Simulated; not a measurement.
# Ta2ZnTe4, r2SCAN: a self-consistent calculation at fixed positions

Program: an electronic-structure code (development build), plane waves with its own PAW datasets. The cell is a known structure type with other elements put in, at an estimated volume. It was generated, and needn't be a real material.

## Input

Lengths are in Å, energies in eV and positions fractional. Keys for the starting density, mixing and convergence are left out.

```yaml
crystal:
  lattice:
    - [0.0, 6.040033, 0.0]
    - [6.040033, 0.0, 0.0]
    - [3.020016, 3.020016, -6.151318]
  atoms:
    - { symbol: Ta, position: [0.5, 0.5, 0.0] }
    - { symbol: Zn, position: [0.0, 0.0, 0.0] }
    - { symbol: Ta, position: [0.75, 0.25, 0.5] }
    - { symbol: Te, position: [0.375, 0.375, 0.75] }
    - { symbol: Te, position: [0.625, 0.125, 0.25] }
    - { symbol: Te, position: [0.875, 0.875, 0.75] }
    - { symbol: Te, position: [0.125, 0.625, 0.25] }
kpoints:
  mp_grid: { grid: [4, 4, 3], shift: [0.0, 0.0, 0.0] }
magnetization:
  spin_polarized: false
scf:
  occupations: { method: gaussian, width: 0.056 }
  lower_state_search: "off"
hamiltonian:
  pseudopotentials: { kind: paw }
  xc: r2scan
basis:
  ecutwfc: 500
```

## Result

- Free energy: -51192.0838 eV per cell, -7313.1548 eV per atom (its zero depends on the PAW datasets)
- Energy extrapolated to zero smearing: -51192.0786 eV per cell
- Valence electrons: 102
- k-points at the start of the run: 26
- Spin: not polarised

Electrons near each atom are the smooth valence density's integral over a sphere (radii in Å: Ta 1.40, Zn 1.40, Te 1.40). The spheres may overlap, only waves up to 11 Å⁻¹ are summed, and the values aren't ionic charges.

| Atom | Electrons |
|---|---|
| Ta 1 | 11.22 |
| Zn 2 | 11.27 |
| Ta 3 | 11.22 |
| Te 4 | 14.32 |
| Te 5 | 14.32 |
| Te 6 | 14.32 |
| Te 7 | 14.32 |

Long-wave Fourier components of the smooth valence density, as its integral over the cell times exp(-iG·r), in electrons:

| h k l | d, Å | Re | Im |
|---|---|---|---|
| 0 0 1 | 6.151 | 10.8 | 0.00 |
| 0 1 0 | 5.422 | 0.28 | -10.2 |
| 0 1 1 | 5.422 | 0.28 | 10.2 |
| 1 0 0 | 5.422 | 0.27 | 10.2 |
| 1 0 1 | 5.422 | 0.27 | -10.2 |
| 1 -1 0 | 4.271 | 9.77 | 0.00 |
| 1 1 1 | 4.271 | 9.77 | 0.00 |
| 1 1 0 | 3.508 | 24.4 | 42.6 |
| 1 -1 1 | 3.508 | 24.4 | 42.6 |
| 1 -1 -1 | 3.508 | 24.4 | -42.6 |
| 1 1 2 | 3.508 | 24.4 | -42.6 |
| 0 1 2 | 3.393 | 1.55 | -7.41 |
| 0 1 -1 | 3.393 | 1.55 | 7.41 |
| 1 0 2 | 3.393 | 1.55 | 7.42 |

This state isn't known to be the ground state.
